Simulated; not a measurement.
# Bi2W2O2, revPBE: a self-consistent calculation at fixed positions

Program: an electronic-structure code (development build), plane waves with its own PAW datasets. The cell is a known structure type with other elements put in, at an estimated volume. It was generated, and needn't be a real material.

## Input

Lengths are in Å, energies in eV and positions fractional. Keys for the starting density, mixing and convergence are left out.

```yaml
crystal:
  lattice:
    - [3.94416217, 0.0, 0.0]
    - [0.0, 3.94416217, 0.0]
    - [0.0, 0.0, 6.54630121]
  atoms:
    - { symbol: Bi, position: [0.0, 0.5, 0.2077] }
    - { symbol: Bi, position: [0.5, 0.0, 0.7923] }
    - { symbol: W, position: [0.0, 0.5, 0.6524], spin: 1, spin_axis: [-0.69974, -0.47003, 0.53799] }
    - { symbol: W, position: [0.5, 0.0, 0.3476], spin: 1, spin_axis: [-0.54461, 0.82606, 0.14502] }
    - { symbol: O, position: [0.0, 0.0, 0.0] }
    - { symbol: O, position: [0.5, 0.5, 0.0] }
kpoints:
  mp_grid: { grid: [5, 5, 3], shift: [0.0, 0.0, 0.5] }
magnetization:
  noncollinear: true
  spin_orbit: false
scf:
  occupations: { method: fermi_dirac, width: 0.0119 }
hamiltonian:
  pseudopotentials: { kind: paw }
  xc: revpbe
basis:
  ecutwfc: 420
```

## Result

- Free energy: -46728.2465 eV per cell, -7788.0411 eV per atom (its zero depends on the PAW datasets)
- Energy extrapolated to zero smearing: -46728.2447 eV per cell
- Valence electrons: 70
- k-points at the start of the run: 12
- Spin: spinor wavefunctions
- Total spin moment of the cell: about (-1.2, 0.3, 0.7) μB

Electrons near each atom are the smooth valence density's integral over a sphere (radii in Å: Bi 1.40, W 1.40, O 0.95). The spheres may overlap, only waves up to 11 Å⁻¹ are summed, and the values aren't ionic charges. The spin moments are the program's own, under a smooth weight round each atom that overlaps its neighbours', so an atom can show some of a neighbour's spin and they needn't add up to the total.

| Atom | Electrons | Spin moment (x, y, z), μB |
|---|---|---|
| Bi 1 | 12.93 | -0.02, 0.00, 0.01 |
| Bi 2 | 12.93 | -0.02, 0.01, 0.01 |
| W 3 | 12.11 | -0.39, -0.31, 0.31 |
| W 4 | 12.11 | -0.29, 0.51, 0.06 |
| O 5 | 5.58 | -0.05, 0.01, 0.03 |
| O 6 | 5.58 | -0.05, 0.01, 0.03 |

Long-wave Fourier components of the smooth valence density, as its integral over the cell times exp(-iG·r), in electrons:

| h k l | d, Å | Re | Im |
|---|---|---|---|
| 0 0 1 | 6.546 | 4.09 | 0.00 |
| 0 1 1 | 3.378 | 0.00 | 3.66 |
| 0 1 -1 | 3.378 | 0.00 | -3.66 |
| 1 0 1 | 3.378 | 0.00 | -3.66 |
| 1 0 -1 | 3.378 | 0.00 | 3.66 |
| 0 0 2 | 3.273 | -10.6 | 0.00 |
| 1 1 0 | 2.789 | -19.3 | 0.00 |
| 1 -1 0 | 2.789 | -19.3 | 0.00 |
| 1 1 1 | 2.566 | 11.4 | 0.00 |
| 1 1 -1 | 2.566 | 11.4 | 0.00 |
| 1 -1 1 | 2.566 | 11.4 | 0.00 |
| 1 -1 -1 | 2.566 | 11.4 | 0.00 |
| 0 1 2 | 2.519 | 0.00 | 17.4 |
| 0 1 -2 | 2.519 | 0.00 | -17.4 |

This state isn't known to be the ground state.
